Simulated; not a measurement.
# VRh2Sn, PBE: a self-consistent calculation at fixed positions

Program: an electronic-structure code (development build), plane waves with its own PAW datasets. The cell matches entry 1522973 of the Crystallography Open Database, at 1.048 times its volume per atom.

## Input

Lengths are in Å, energies in eV and positions fractional. Keys for the starting density, mixing and convergence are left out.

```yaml
crystal:
  lattice:
    - [0.0, 3.144655, 3.144655]
    - [3.144655, 0.0, 3.144655]
    - [3.144655, 3.144655, 0.0]
  atoms:
    - { symbol: V, position: [0.5, 0.5, 0.5] }
    - { symbol: Rh, position: [0.25, 0.25, 0.25] }
    - { symbol: Rh, position: [0.75, 0.75, 0.75] }
    - { symbol: Sn, position: [0.0, 0.0, 0.0] }
kpoints:
  mp_grid: { grid: [5, 5, 5], shift: [0.0, 0.0, 0.0] }
magnetization:
  spin_polarized: false
scf:
  occupations: { method: fermi_dirac }
  lower_state_search: "off"
hamiltonian:
  pseudopotentials: { kind: paw }
  xc: pbe
basis:
  ecutwfc: 420
```

## Result

- Free energy: -21743.5156 eV per cell, -5435.8789 eV per atom (its zero depends on the PAW datasets)
- Energy extrapolated to zero smearing: -21743.3831 eV per cell
- Valence electrons: 61
- k-points at the start of the run: 10
- Spin: not polarised

Electrons near each atom are the smooth valence density's integral over a sphere (radii in Å: V 1.40, Rh 1.40, Sn 1.40). The spheres may overlap, only waves up to 11 Å⁻¹ are summed, and the values aren't ionic charges.

| Atom | Electrons |
|---|---|
| V 1 | 12.12 |
| Rh 2 | 16.39 |
| Rh 3 | 16.39 |
| Sn 4 | 12.52 |

Long-wave Fourier components of the smooth valence density, as the integral over the cell of the density times exp(-iG·r), in electrons:

| h k l | d, Å | Re | Im |
|---|---|---|---|
| 0 0 1 | 3.631 | 0.03 | 0.00 |
| 0 1 0 | 3.631 | 0.03 | 0.00 |
| 1 0 0 | 3.631 | 0.03 | 0.00 |
| 1 1 1 | 3.631 | 0.03 | 0.00 |
| 0 1 1 | 3.145 | -5.26 | 0.00 |
| 1 0 1 | 3.145 | -5.26 | 0.00 |
| 1 1 0 | 3.145 | -5.26 | 0.00 |
| 0 1 -1 | 2.224 | 27.9 | 0.00 |
| 1 0 -1 | 2.224 | 27.9 | 0.00 |
| 1 1 2 | 2.224 | 27.9 | 0.00 |
| 1 2 1 | 2.224 | 27.9 | 0.00 |
| 1 -1 0 | 2.224 | 27.9 | 0.00 |
| 2 1 1 | 2.224 | 27.9 | 0.00 |
| 0 1 2 | 1.896 | -0.46 | 0.00 |

This state isn't known to be the ground state.
